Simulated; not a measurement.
# Ce4Sb15, PBE: a self-consistent calculation at fixed positions

Program: an electronic-structure code (development build), plane waves with its own PAW datasets. The cell is a crystal's, with a point defect. It was generated, and needn't be a real material.

## Input

Lengths are in Å, energies in eV and positions fractional. Keys for the starting density, mixing and convergence are left out.

```yaml
crystal:
  lattice:
    - [2.487554, 2.459392, 6.038732]
    - [7.34138, -2.461857, -5.987621]
    - [2.424448, 7.310602, -5.984758]
  atoms:
    - { symbol: Ce, position: [0.01086, 0.009835, 0.00209] }
    - { symbol: Ce, position: [0.524059, 0.518827, 0.987368] }
    - { symbol: Ce, position: [0.764602, 0.249536, 0.492001] }
    - { symbol: Ce, position: [0.250301, 0.769599, 0.489249] }
    - { symbol: Sb, position: [0.220776, 0.150417, 0.294987] }
    - { symbol: Sb, position: [0.694393, 0.649051, 0.327301] }
    - { symbol: Sb, position: [0.99453, 0.413777, 0.800098] }
    - { symbol: Sb, position: [0.526299, 0.089334, 0.183216] }
    - { symbol: Sb, position: [0.01575, 0.593746, 0.202556] }
    - { symbol: Sb, position: [0.283746, 0.355366, 0.692068] }
    - { symbol: Sb, position: [0.780145, 0.834533, 0.700869] }
    - { symbol: Sb, position: [0.187949, 0.067467, 0.624376] }
    - { symbol: Sb, position: [0.711553, 0.549369, 0.635479] }
    - { symbol: Sb, position: [0.931079, 0.318472, 0.13762] }
    - { symbol: Sb, position: [0.446358, 0.818722, 0.132319] }
    - { symbol: Sb, position: [0.546086, 0.185018, 0.860528] }
    - { symbol: Sb, position: [0.051844, 0.690588, 0.877576] }
    - { symbol: Sb, position: [0.308202, 0.455512, 0.366788] }
    - { symbol: Sb, position: [0.821195, 0.94161, 0.375314] }
kpoints:
  mp_grid: { grid: [3, 2, 2], shift: [0.5, 0.5, 0.5] }
magnetization:
  spin_polarized: false
scf:
  occupations: { method: fermi_dirac }
  lower_state_search: "off"
hamiltonian:
  pseudopotentials: { kind: paw }
  xc: pbe
basis:
  ecutwfc: 420
```

## Result

- Free energy: -123565.0082 eV per cell, -6503.4215 eV per atom (its zero depends on the PAW datasets)
- Energy extrapolated to zero smearing: -123564.2128 eV per cell
- Valence electrons: 273
- k-points at the start of the run: 6
- Spin: not polarised

Electrons near each atom are the smooth valence density's integral over a sphere (radii in Å: Ce 1.40, Sb 1.40). The spheres may overlap, only waves up to 11 Å⁻¹ are summed, and the values aren't ionic charges.

| Atom | Electrons |
|---|---|
| Ce 1 | 9.22 |
| Ce 2 | 9.22 |
| Ce 3 | 9.22 |
| Ce 4 | 9.23 |
| Sb 5 | 13.15 |
| Sb 6 | 13.25 |
| Sb 7 | 13.20 |
| Sb 8 | 13.20 |
| Sb 9 | 13.18 |
| Sb 10 | 13.21 |
| Sb 11 | 13.15 |
| Sb 12 | 13.04 |
| Sb 13 | 13.21 |
| Sb 14 | 13.13 |
| Sb 15 | 13.14 |
| Sb 16 | 13.07 |
| Sb 17 | 13.11 |
| Sb 18 | 13.19 |
| Sb 19 | 13.14 |

Long-wave Fourier components of the smooth valence density, as its integral over the cell times exp(-iG·r), in electrons:

| h k l | d, Å | Re | Im |
|---|---|---|---|
| 0 0 1 | 9.036 | -6.40 | -13.1 |
| 0 1 0 | 8.630 | -12.4 | -5.53 |
| 0 1 1 | 7.664 | 5.82 | -15.3 |
| 1 0 0 | 6.526 | 14.1 | 2.39 |
| 1 -1 0 | 6.219 | 11.3 | -7.50 |
| 1 -1 -1 | 6.019 | -60.6 | -17.7 |
| 1 0 -1 | 5.433 | 3.75 | -11.4 |
| 0 1 -1 | 5.397 | -7.81 | 9.64 |
| 1 0 1 | 5.159 | -1.01 | 11.2 |
| 0 1 2 | 4.708 | 8.02 | -1.22 |
| 1 1 0 | 4.566 | -30.6 | 2.41 |
| 1 -2 -1 | 4.556 | -5.16 | -4.58 |
| 1 -1 1 | 4.536 | -18.0 | 9.51 |
| 0 2 1 | 4.533 | -29.0 | -11.2 |

This state isn't known to be the ground state.
